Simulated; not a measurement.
# Si3Mn3Dy3, PBE +U: a self-consistent calculation at fixed positions

Program: an electronic-structure code (development build), plane waves with its own PAW datasets. The cell is a known structure type with other elements put in, then strained and with its atoms displaced. It was generated, and needn't be a real material.

## Input

Lengths are in Å, energies in eV and positions fractional. Keys for the starting density, mixing and convergence are left out.

```yaml
crystal:
  lattice:
    - [7.1602, 0.117714, -0.01485]
    - [-3.478157, 5.981835, 0.022408]
    - [-0.009066, 0.010563, 4.324803]
  atoms:
    - { symbol: Si, position: [0.306101, 0.62256, 0.983955] }
    - { symbol: Si, position: [0.691448, 0.371824, 0.960433] }
    - { symbol: Si, position: [0.021119, 0.048912, 0.46761] }
    - { symbol: Mn, position: [0.28106, 0.970562, 0.035803], spin: 4.5 }
    - { symbol: Mn, position: [0.788881, 0.744629, 0.00293], spin: 4.5 }
    - { symbol: Mn, position: [0.102074, 0.209, 0.032927], spin: 4.5 }
    - { symbol: Dy, position: [0.569311, 0.993972, 0.489233], spin: 5.0 }
    - { symbol: Dy, position: [0.372955, 0.426398, 0.476538], spin: 5.0 }
    - { symbol: Dy, position: [0.040385, 0.577226, 0.497072], spin: 5.0 }
kpoints:
  mp_grid: { grid: [3, 3, 4], shift: [0.0, 0.5, 0.0] }
magnetization:
  spin_polarized: true
scf:
  occupations: { method: fermi_dirac }
hamiltonian:
  pseudopotentials: { kind: paw }
  xc: pbe
  hubbard:
    projectors: all-electron-ortho-atomic
    sites:
      - { species: Dy, l: f, u_eff: 7.35 }
      - { species: Mn, l: d, u_eff: 2.33 }
basis:
  ecutwfc: 420
```

## Result

- Free energy: -45414.6553 eV per cell, -5046.0728 eV per atom (its zero depends on the PAW datasets)
- Energy extrapolated to zero smearing: -45414.5662 eV per cell
- Valence electrons: 117
- k-points at the start of the run: 19
- Spin: collinear
- Total spin moment of the cell: about 0.4 μB

Electrons near each atom are the smooth valence density's integral over a sphere (radii in Å: Si 1.40, Mn 1.40, Dy 1.40). The spheres may overlap, only waves up to 11 Å⁻¹ are summed, and the values aren't ionic charges. The spin moments are the program's own, from other spheres that don't overlap.

| Atom | Electrons | Spin moment, μB |
|---|---|---|
| Si 1 | 3.61 | 0.00 |
| Si 2 | 3.27 | 0.04 |
| Si 3 | 3.63 | -0.02 |
| Mn 4 | 14.20 | -3.80 |
| Mn 5 | 14.04 | -3.85 |
| Mn 6 | 14.71 | 2.88 |
| Dy 7 | 17.70 | 5.12 |
| Dy 8 | 18.03 | -5.09 |
| Dy 9 | 17.81 | 5.10 |

Long-wave Fourier components of the smooth valence density, as the integral over the cell of the density times exp(-iG·r), in electrons:

| h k l | d, Å | Re | Im |
|---|---|---|---|
| 1 0 0 | 6.249 | 1.29 | -18.4 |
| 1 -1 0 | 6.069 | 3.07 | 2.41 |
| 0 1 0 | 6.038 | 1.20 | 2.84 |
| 0 0 1 | 4.325 | -7.47 | -8.84 |
| 2 -1 0 | 3.579 | 1.48 | -7.02 |
| 1 1 0 | 3.560 | -29.8 | 7.90 |
| 1 0 -1 | 3.558 | 20.7 | 1.21 |
| 1 0 1 | 3.554 | 10.4 | 1.24 |
| 1 -1 -1 | 3.532 | 25.0 | -11.8 |
| 0 1 1 | 3.524 | 17.9 | -0.52 |
| 1 -1 1 | 3.512 | 25.7 | -16.8 |
| 0 1 -1 | 3.508 | 22.5 | 4.89 |
| 1 -2 0 | 3.460 | -24.9 | 8.45 |
| 2 0 0 | 3.124 | 2.15 | -4.74 |

This state isn't known to be the ground state. An open f shell has many self-consistent states, and a run often ends in a higher one.
